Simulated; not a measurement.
# Os8Zr4, r2SCAN: a self-consistent calculation at fixed positions

Program: an electronic-structure code (development build), plane waves with its own PAW datasets. The cell matches entry 1539255 of the Crystallography Open Database, at 1.015 times its volume per atom.

## Input

Lengths are in Å, energies in eV and positions fractional. Keys for the starting density, mixing and convergence are left out.

```yaml
crystal:
  lattice:
    - [5.21548948, 0.0, 0.0]
    - [-2.60774474, 4.51675058, 0.0]
    - [0.0, 0.0, 8.56952462]
  atoms:
    - { symbol: Os, position: [0.833, 0.666, 0.25] }
    - { symbol: Os, position: [0.167, 0.833, 0.75] }
    - { symbol: Os, position: [0.334, 0.167, 0.25] }
    - { symbol: Os, position: [0.167, 0.334, 0.75] }
    - { symbol: Os, position: [0.833, 0.167, 0.25] }
    - { symbol: Os, position: [0.666, 0.833, 0.75] }
    - { symbol: Zr, position: [0.3333, 0.6667, 0.056] }
    - { symbol: Zr, position: [0.6666, 0.3333, 0.556] }
    - { symbol: Zr, position: [0.3333, 0.6667, 0.444] }
    - { symbol: Zr, position: [0.6667, 0.3334, 0.944] }
    - { symbol: Os, position: [0.0, 0.0, 0.0] }
    - { symbol: Os, position: [0.0, 0.0, 0.5] }
kpoints:
  mp_grid: { grid: [4, 4, 2], shift: [0.0, 0.0, 0.5] }
magnetization:
  spin_polarized: false
scf:
  occupations: { method: fermi_dirac, width: 0.0534 }
  lower_state_search: "off"
hamiltonian:
  pseudopotentials: { kind: paw }
  xc: r2scan
basis:
  ecutwfc: 500
```

## Result

- Free energy: -107965.8450 eV per cell, -8997.1538 eV per atom (its zero depends on the PAW datasets)
- Energy extrapolated to zero smearing: -107965.7915 eV per cell
- Valence electrons: 176
- k-points at the start of the run: 10
- Spin: not polarised

Electrons near each atom are the smooth valence density's integral over a sphere (radii in Å: Os 1.40, Zr 1.40). The spheres may overlap, only waves up to 11 Å⁻¹ are summed, and the values aren't ionic charges.

| Atom | Electrons |
|---|---|
| Os 1 | 15.16 |
| Os 2 | 15.16 |
| Os 3 | 15.16 |
| Os 4 | 15.16 |
| Os 5 | 15.15 |
| Os 6 | 15.16 |
| Zr 7 | 10.00 |
| Zr 8 | 10.00 |
| Zr 9 | 10.00 |
| Zr 10 | 10.00 |
| Os 11 | 15.15 |
| Os 12 | 15.15 |

Long-wave Fourier components of the smooth valence density, as its integral over the cell times exp(-iG·r), in electrons:

| h k l | d, Å | Re | Im |
|---|---|---|---|
| 0 1 0 | 4.517 | 19.8 | 0.00 |
| 1 0 0 | 4.517 | 19.8 | 0.00 |
| 1 -1 0 | 4.517 | 19.8 | -0.01 |
| 0 0 2 | 4.285 | -22.9 | 0.00 |
| 0 1 1 | 3.996 | -10.7 | 0.00 |
| 0 1 -1 | 3.996 | 10.7 | 0.00 |
| 1 0 1 | 3.996 | 10.7 | 0.00 |
| 1 0 -1 | 3.996 | -10.7 | 0.00 |
| 1 -1 1 | 3.996 | -10.7 | 0.00 |
| 1 -1 -1 | 3.996 | 10.7 | 0.00 |
| 0 1 2 | 3.109 | 0.30 | 0.00 |
| 0 1 -2 | 3.109 | 0.31 | 0.00 |
| 1 0 2 | 3.109 | 0.30 | 0.00 |
| 1 0 -2 | 3.109 | 0.31 | 0.00 |

This state isn't known to be the ground state.
